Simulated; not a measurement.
# Ge2Li4, PBE: a self-consistent calculation at fixed positions

Program: an electronic-structure code (development build), plane waves with its own PAW datasets. The cell is a known structure type with other elements put in, at an estimated volume. It was generated, and needn't be a real material.

## Input

Lengths are in Å, energies in eV and positions fractional. Keys for the starting density, mixing and convergence are left out.

```yaml
crystal:
  lattice:
    - [2.280979, 3.95077, 0.0]
    - [-2.280979, 3.95077, 0.0]
    - [0.0, 0.0, 5.940404]
  atoms:
    - { symbol: Ge, position: [0.3333, 0.3334, 0.276] }
    - { symbol: Ge, position: [0.6666, 0.6667, 0.776] }
    - { symbol: Li, position: [0.0, 0.0, 0.028] }
    - { symbol: Li, position: [0.0, 0.0, 0.528] }
    - { symbol: Li, position: [0.3333, 0.3334, 0.796] }
    - { symbol: Li, position: [0.6666, 0.6667, 0.296] }
kpoints:
  mp_grid: { grid: [5, 5, 3], shift: [0.0, 0.0, 0.5] }
magnetization:
  spin_polarized: false
scf:
  occupations: { method: fermi_dirac, width: 0.1443 }
  lower_state_search: "off"
hamiltonian:
  pseudopotentials: { kind: paw }
  xc: pbe
basis:
  ecutwfc: 420
```

## Result

- Free energy: -9410.1090 eV per cell, -1568.3515 eV per atom (its zero depends on the PAW datasets)
- Energy extrapolated to zero smearing: -9410.0356 eV per cell
- Valence electrons: 40
- k-points at the start of the run: 24
- Spin: not polarised

Electrons near each atom are the smooth valence density's integral over a sphere (radii in Å: Ge 1.40, Li 1.40). The spheres may overlap, only waves up to 11 Å⁻¹ are summed, and the values aren't ionic charges.

| Atom | Electrons |
|---|---|
| Ge 1 | 12.63 |
| Ge 2 | 12.63 |
| Li 3 | 2.57 |
| Li 4 | 2.57 |
| Li 5 | 2.80 |
| Li 6 | 2.80 |

Long-wave Fourier components of the smooth valence density, as its integral over the cell times exp(-iG·r), in electrons:

| h k l | d, Å | Re | Im |
|---|---|---|---|
| 0 1 0 | 3.951 | -8.94 | 0.00 |
| 1 0 0 | 3.951 | -8.94 | 0.00 |
| 1 1 0 | 3.951 | -8.93 | 0.00 |
| 0 1 1 | 3.290 | -14.1 | 1.90 |
| 0 1 -1 | 3.290 | 14.1 | 1.89 |
| 1 0 1 | 3.290 | -14.1 | 1.89 |
| 1 0 -1 | 3.290 | 14.1 | 1.90 |
| 1 1 1 | 3.290 | 14.1 | -1.89 |
| 1 1 -1 | 3.290 | -14.1 | -1.89 |
| 0 0 2 | 2.970 | -17.9 | 6.93 |
| 0 1 2 | 2.374 | 12.3 | -4.67 |
| 0 1 -2 | 2.374 | 12.3 | 4.66 |
| 1 0 2 | 2.374 | 12.3 | -4.66 |
| 1 0 -2 | 2.374 | 12.3 | 4.67 |

This state isn't known to be the ground state.
